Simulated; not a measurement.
# Y2C2I2, PBE: a self-consistent calculation at fixed positions

Program: an electronic-structure code (development build), plane waves with its own PAW datasets. The cell is disordered. It was generated, and needn't be a real material.

## Input

Lengths are in Å, energies in eV and positions fractional. Keys for the starting density, mixing and convergence are left out.

```yaml
crystal:
  lattice:
    - [5.039709, 0.665085, -0.279977]
    - [-0.674566, 6.740818, 0.063128]
    - [0.756286, -1.16154, 4.390654]
  atoms:
    - { symbol: "Y", position: [0.187086, 0.971821, 0.772732] }
    - { symbol: "Y", position: [0.638021, 0.148862, 0.297144] }
    - { symbol: C, position: [0.991562, 0.819494, 0.241145] }
    - { symbol: C, position: [0.882709, 0.614583, 0.878893] }
    - { symbol: I, position: [0.609148, 0.631985, 0.357906] }
    - { symbol: I, position: [0.11833, 0.438306, 0.397546] }
kpoints:
  mp_grid: { grid: [4, 3, 4], shift: [0.5, 0.0, 0.0] }
magnetization:
  spin_polarized: false
scf:
  occupations: { method: fermi_dirac }
  lower_state_search: "off"
hamiltonian:
  pseudopotentials: { kind: paw }
  xc: pbe
basis:
  ecutwfc: 420
```

## Result

- Free energy: -23216.5560 eV per cell, -3869.4260 eV per atom (its zero depends on the PAW datasets)
- Energy extrapolated to zero smearing: -23216.4650 eV per cell
- Valence electrons: 64
- k-points at the start of the run: 24
- Spin: not polarised

Electrons near each atom are the smooth valence density's integral over a sphere (radii in Å: Y 1.40, C 1.06, I 1.40). The spheres may overlap, only waves up to 11 Å⁻¹ are summed, and the values aren't ionic charges.

| Atom | Electrons |
|---|---|
| Y 1 | 8.76 |
| Y 2 | 8.79 |
| C 3 | 3.36 |
| C 4 | 3.26 |
| I 5 | 15.14 |
| I 6 | 15.16 |

Long-wave Fourier components of the smooth valence density, as its integral over the cell times exp(-iG·r), in electrons:

| h k l | d, Å | Re | Im |
|---|---|---|---|
| 0 1 0 | 6.535 | -10.8 | 5.31 |
| 1 0 0 | 5.069 | 3.16 | 0.53 |
| 0 0 1 | 4.430 | -17.2 | -18.7 |
| 0 1 -1 | 4.215 | 13.8 | -12.3 |
| 1 1 0 | 4.112 | -7.45 | -4.36 |
| 1 -1 0 | 3.907 | 2.70 | 0.32 |
| 1 0 1 | 3.492 | 11.5 | 7.26 |
| 1 -1 1 | 3.324 | 10.5 | -11.8 |
| 0 1 1 | 3.289 | 10.5 | 12.7 |
| 0 2 0 | 3.268 | 9.22 | -7.04 |
| 1 0 -1 | 3.199 | -7.20 | -5.13 |
| 1 1 -1 | 3.164 | -0.03 | -2.91 |
| 0 2 -1 | 3.037 | 3.01 | -3.66 |
| 1 1 1 | 2.883 | 10.8 | 5.58 |

This state isn't known to be the ground state.
